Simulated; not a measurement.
# GaSc, a composed functional: a self-consistent calculation at fixed positions

Program: an electronic-structure code (development build), plane waves with its own PAW datasets. The cell is a known structure type with other elements put in, then strained and with its atoms displaced. It was generated, and needn't be a real material.

## Input

Lengths are in Å, energies in eV and positions fractional. Keys for the starting density, mixing and convergence are left out.

```yaml
crystal:
  lattice:
    - [0.025613, 2.746635, 2.705972]
    - [2.712341, -0.019722, 2.751308]
    - [2.637709, 2.71734, 0.054909]
  atoms:
    - { symbol: Ga, position: [0.521963, 0.471196, 0.462421] }
    - { symbol: Sc, position: [0.054798, 0.032898, 0.877248] }
kpoints:
  mp_grid: { grid: [6, 6, 6], shift: [0.0, 0.0, 0.0] }
magnetization:
  spin_polarized: false
scf:
  occupations: { method: tetrahedron }
  lower_state_search: "off"
hamiltonian:
  pseudopotentials: { kind: paw }
  xc: { exchange: { rpbe: 0.63, b88: 0.37 }, correlation: lyp }
basis:
  ecutwfc: 420
```

## Result

- Free energy: -5931.5733 eV per cell, -2965.7866 eV per atom (its zero depends on the PAW datasets)
- Valence electrons: 24
- k-points at the start of the run: 112
- Spin: not polarised

Electrons near each atom are the smooth valence density's integral over a sphere (radii in Å: Ga 1.40, Sc 1.40). The spheres may overlap, only waves up to 11 Å⁻¹ are summed, and the values aren't ionic charges.

| Atom | Electrons |
|---|---|
| Ga 1 | 12.29 |
| Sc 2 | 9.70 |

Long-wave Fourier components of the smooth valence density, as its integral over the cell times exp(-iG·r), in electrons:

| h k l | d, Å | Re | Im |
|---|---|---|---|
| 0 1 0 | 3.173 | -2.73 | -3.07 |
| 1 1 1 | 3.143 | -2.54 | -1.14 |
| 1 0 0 | 3.101 | -3.06 | -0.94 |
| 0 0 1 | 3.057 | -4.37 | 2.36 |
| 1 0 1 | 2.741 | 13.9 | 3.23 |
| 1 1 0 | 2.700 | 13.4 | -2.57 |
| 0 1 1 | 2.660 | 12.5 | 6.43 |
| 1 2 1 | 1.931 | 9.92 | 3.02 |
| 2 1 1 | 1.927 | 10.5 | 0.46 |
| 1 -1 0 | 1.927 | 10.2 | -2.63 |
| 0 1 -1 | 1.920 | 8.86 | -3.61 |
| 1 1 2 | 1.892 | 7.84 | 6.47 |
| 1 0 -1 | 1.861 | 7.70 | -5.73 |
| 1 -1 1 | 1.659 | -3.39 | 2.30 |

This state isn't known to be the ground state.
